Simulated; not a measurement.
# N5O6Re, LDA: a self-consistent calculation at fixed positions

Program: an electronic-structure code (development build), plane waves with its own PAW datasets. The cell is a known structure type with other elements put in, at an estimated volume. It was generated, and needn't be a real material.

## Input

Lengths are in Å, energies in eV and positions fractional. Keys for the starting density, mixing and convergence are left out.

```yaml
crystal:
  lattice:
    - [2.44759431, 4.21696735, 0.0]
    - [2.44759431, -4.21696735, 0.0]
    - [1.68060495, 0.0, -4.55793676]
  atoms:
    - { symbol: "N", position: [0.6686, 0.3314, 0.0] }
    - { symbol: "N", position: [0.3314, 0.6686, 0.0] }
    - { symbol: "N", position: [0.8238, 0.1762, 0.5] }
    - { symbol: "N", position: [0.1762, 0.8238, 0.5] }
    - { symbol: O, position: [0.6184, 0.9228, 0.2361] }
    - { symbol: O, position: [0.0772, 0.3816, 0.7639] }
    - { symbol: O, position: [0.3816, 0.0772, 0.7639] }
    - { symbol: O, position: [0.9228, 0.6184, 0.2361] }
    - { symbol: O, position: [0.7756, 0.7756, 0.7723] }
    - { symbol: O, position: [0.2244, 0.2244, 0.2277] }
    - { symbol: "N", position: [0.5, 0.5, 0.5] }
    - { symbol: Re, position: [0.0, 0.0, 0.0] }
kpoints:
  mp_grid: { grid: [5, 5, 4], shift: [0.0, 0.0, 0.0] }
magnetization:
  spin_polarized: false
scf:
  occupations: { method: fermi_dirac, width: 0.0694 }
  lower_state_search: "off"
hamiltonian:
  pseudopotentials: { kind: paw }
  xc: lda
basis:
  ecutwfc: 420
```

## Result

- Free energy: -15766.9259 eV per cell, -1313.9105 eV per atom (its zero depends on the PAW datasets)
- Energy extrapolated to zero smearing: -15766.8239 eV per cell
- Valence electrons: 76
- k-points at the start of the run: 33
- Spin: not polarised

Electrons near each atom are the smooth valence density's integral over a sphere (radii in Å: N 1.02, O 0.95, Re 1.40). The spheres may overlap, only waves up to 11 Å⁻¹ are summed, and the values aren't ionic charges.

| Atom | Electrons |
|---|---|
| N 1 | 4.29 |
| N 2 | 4.29 |
| N 3 | 4.23 |
| N 4 | 4.23 |
| O 5 | 5.59 |
| O 6 | 5.59 |
| O 7 | 5.59 |
| O 8 | 5.59 |
| O 9 | 5.60 |
| O 10 | 5.60 |
| N 11 | 4.25 |
| Re 12 | 16.05 |

Long-wave Fourier components of the smooth valence density, as its integral over the cell times exp(-iG·r), in electrons:

| h k l | d, Å | Re | Im |
|---|---|---|---|
| 0 0 1 | 4.558 | 10.3 | 0.00 |
| 1 -1 0 | 4.217 | 9.06 | 0.00 |
| 0 1 0 | 4.034 | 9.17 | 0.00 |
| 1 0 0 | 4.034 | 9.17 | 0.00 |
| 0 1 1 | 3.614 | 8.21 | 0.00 |
| 1 0 1 | 3.614 | 8.21 | 0.00 |
| 1 -1 1 | 3.095 | 6.31 | 0.00 |
| 1 -1 -1 | 3.095 | 6.31 | 0.00 |
| 0 1 -1 | 2.648 | 3.66 | 0.00 |
| 1 0 -1 | 2.648 | 3.66 | 0.00 |
| 1 1 1 | 2.414 | 3.03 | 0.00 |
| 1 -2 0 | 2.398 | 3.17 | 0.00 |
| 2 -1 0 | 2.398 | 3.17 | 0.00 |
| 0 1 2 | 2.307 | 0.71 | 0.00 |

This state isn't known to be the ground state.
